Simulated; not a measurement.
# Nb2MnBa3H9, LDA: a self-consistent calculation at fixed positions

Program: an electronic-structure code (development build), plane waves with its own PAW datasets. The cell is a known structure type with other elements put in, then strained and with its atoms displaced. It was generated, and needn't be a real material.

## Input

Lengths are in Å, energies in eV and positions fractional. Keys for the starting density, mixing and convergence are left out.

```yaml
crystal:
  lattice:
    - [2.773641, 4.896431, 0.014518]
    - [-2.700956, 4.854472, -0.010138]
    - [0.030303, 0.003108, 6.927621]
  atoms:
    - { symbol: Nb, position: [0.329548, 0.326022, 0.159028] }
    - { symbol: Nb, position: [0.672905, 0.657998, 0.827122] }
    - { symbol: Mn, position: [0.000351, 0.996587, 0.50186] }
    - { symbol: Ba, position: [0.993587, 0.012669, 0.000965] }
    - { symbol: Ba, position: [0.33734, 0.337816, 0.672078] }
    - { symbol: Ba, position: [0.667671, 0.675029, 0.336758] }
    - { symbol: H, position: [0.502452, 0.504525, 0.013304] }
    - { symbol: H, position: [0.001509, 0.490339, 0.007039] }
    - { symbol: H, position: [0.506881, 0.998295, 0.003484] }
    - { symbol: H, position: [0.16947, 0.173159, 0.330726] }
    - { symbol: H, position: [0.64564, 0.178489, 0.318955] }
    - { symbol: H, position: [0.169726, 0.654328, 0.320728] }
    - { symbol: H, position: [0.338752, 0.835213, 0.68094] }
    - { symbol: H, position: [0.821534, 0.834271, 0.681077] }
    - { symbol: H, position: [0.829542, 0.34588, 0.674513] }
kpoints:
  mp_grid: { grid: [4, 4, 3], shift: [0.5, 0.5, 0.5] }
magnetization:
  spin_polarized: false
scf:
  occupations: { method: fermi_dirac, width: 0.0372 }
  lower_state_search: "off"
hamiltonian:
  pseudopotentials: { kind: paw }
  xc: lda
basis:
  ecutwfc: 420
```

## Result

- Free energy: -30205.4680 eV per cell, -2013.6979 eV per atom (its zero depends on the PAW datasets)
- Energy extrapolated to zero smearing: -30205.4258 eV per cell
- Valence electrons: 80
- k-points at the start of the run: 24
- Spin: not polarised

Electrons near each atom are the smooth valence density's integral over a sphere (radii in Å: Nb 1.40, Mn 1.40, Ba 1.40, H 0.66). The spheres may overlap, only waves up to 11 Å⁻¹ are summed, and the values aren't ionic charges.

| Atom | Electrons |
|---|---|
| Nb 1 | 11.57 |
| Nb 2 | 11.54 |
| Mn 3 | 14.21 |
| Ba 4 | 7.50 |
| Ba 5 | 7.48 |
| Ba 6 | 7.47 |
| H 7 | 0.67 |
| H 8 | 0.69 |
| H 9 | 0.69 |
| H 10 | 0.65 |
| H 11 | 0.65 |
| H 12 | 0.65 |
| H 13 | 0.66 |
| H 14 | 0.66 |
| H 15 | 0.68 |

Long-wave Fourier components of the smooth valence density, as its integral over the cell times exp(-iG·r), in electrons:

| h k l | d, Å | Re | Im |
|---|---|---|---|
| 0 0 1 | 6.927 | -1.97 | 0.71 |
| 1 1 0 | 4.875 | 2.17 | -0.13 |
| 1 0 0 | 4.804 | 3.16 | 0.41 |
| 0 1 0 | 4.743 | 2.83 | -0.56 |
| 1 1 1 | 3.988 | -3.38 | 0.81 |
| 1 1 -1 | 3.985 | -16.4 | -0.77 |
| 1 0 1 | 3.963 | -16.4 | -0.58 |
| 1 0 -1 | 3.933 | -2.56 | -0.41 |
| 0 1 -1 | 3.927 | -3.24 | -0.79 |
| 0 1 1 | 3.900 | -16.3 | -2.63 |
| 0 0 2 | 3.464 | 2.99 | -0.93 |
| 1 1 2 | 2.825 | 29.7 | 0.58 |
| 1 1 -2 | 2.822 | 3.92 | 0.57 |
| 1 0 2 | 2.821 | 3.55 | -0.45 |

This state isn't known to be the ground state.
